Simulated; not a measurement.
# Bi2O4Br2Sr2, PBE: a self-consistent calculation at fixed positions

Program: an electronic-structure code (development build), plane waves with its own PAW datasets. The cell matches entry 1533333 of the Crystallography Open Database, at 0.986 times its volume per atom.

## Input

Lengths are in Å, energies in eV and positions fractional. Keys for the starting density, mixing and convergence are left out.

```yaml
crystal:
  lattice:
    - [5.74086, 0.0, 0.0]
    - [2.87043, -6.382571, 0.0]
    - [0.0, 0.0, -5.619824]
  atoms:
    - { symbol: Bi, position: [0.0796, 0.8408, 0.75] }
    - { symbol: Bi, position: [0.9204, 0.1592, 0.25] }
    - { symbol: O, position: [0.247, 0.0, 0.0] }
    - { symbol: O, position: [0.753, 0.0, 0.5] }
    - { symbol: O, position: [0.753, 0.0, 0.0] }
    - { symbol: O, position: [0.247, 0.0, 0.5] }
    - { symbol: Br, position: [0.7456, 0.5088, 0.75] }
    - { symbol: Br, position: [0.2544, 0.4912, 0.25] }
    - { symbol: Sr, position: [0.3943, 0.2114, 0.75] }
    - { symbol: Sr, position: [0.6057, 0.7886, 0.25] }
kpoints:
  mp_grid: { grid: [4, 3, 3], shift: [0.0, 0.0, 0.5] }
magnetization:
  spin_polarized: false
scf:
  occupations: { method: fermi_dirac }
  lower_state_search: "off"
hamiltonian:
  pseudopotentials: { kind: paw }
  xc: pbe
basis:
  ecutwfc: 420
```

## Result

- Free energy: -39726.9240 eV per cell, -3972.6924 eV per atom (its zero depends on the PAW datasets)
- Energy extrapolated to zero smearing: -39726.9240 eV per cell
- Valence electrons: 88
- k-points at the start of the run: 14
- Spin: not polarised

Electrons near each atom are the smooth valence density's integral over a sphere (radii in Å: Bi 1.40, O 0.95, Br 1.40, Sr 1.40). The spheres may overlap, only waves up to 11 Å⁻¹ are summed, and the values aren't ionic charges.

| Atom | Electrons |
|---|---|
| Bi 1 | 12.77 |
| Bi 2 | 12.77 |
| O 3 | 5.67 |
| O 4 | 5.67 |
| O 5 | 5.67 |
| O 6 | 5.67 |
| Br 7 | 6.10 |
| Br 8 | 6.10 |
| Sr 9 | 8.13 |
| Sr 10 | 8.13 |

Long-wave Fourier components of the smooth valence density, as the integral over the cell of the density times exp(-iG·r), in electrons:

| h k l | d, Å | Re | Im |
|---|---|---|---|
| 0 1 0 | 6.383 | 28.8 | 0.00 |
| 1 0 0 | 5.236 | 8.90 | 0.00 |
| 1 1 0 | 5.236 | 8.90 | 0.00 |
| 0 1 1 | 4.218 | -5.49 | 0.00 |
| 0 1 -1 | 4.218 | 5.49 | 0.00 |
| 1 0 1 | 3.831 | 8.41 | 0.00 |
| 1 0 -1 | 3.831 | -8.41 | 0.00 |
| 1 1 1 | 3.831 | -8.41 | 0.00 |
| 1 1 -1 | 3.831 | 8.41 | 0.00 |
| 1 2 0 | 3.418 | 6.37 | 0.00 |
| 1 -1 0 | 3.418 | 6.37 | 0.00 |
| 0 2 0 | 3.191 | 9.26 | 0.00 |
| 1 2 1 | 2.921 | -29.0 | 0.00 |
| 1 2 -1 | 2.921 | 29.0 | 0.00 |

This state isn't known to be the ground state.
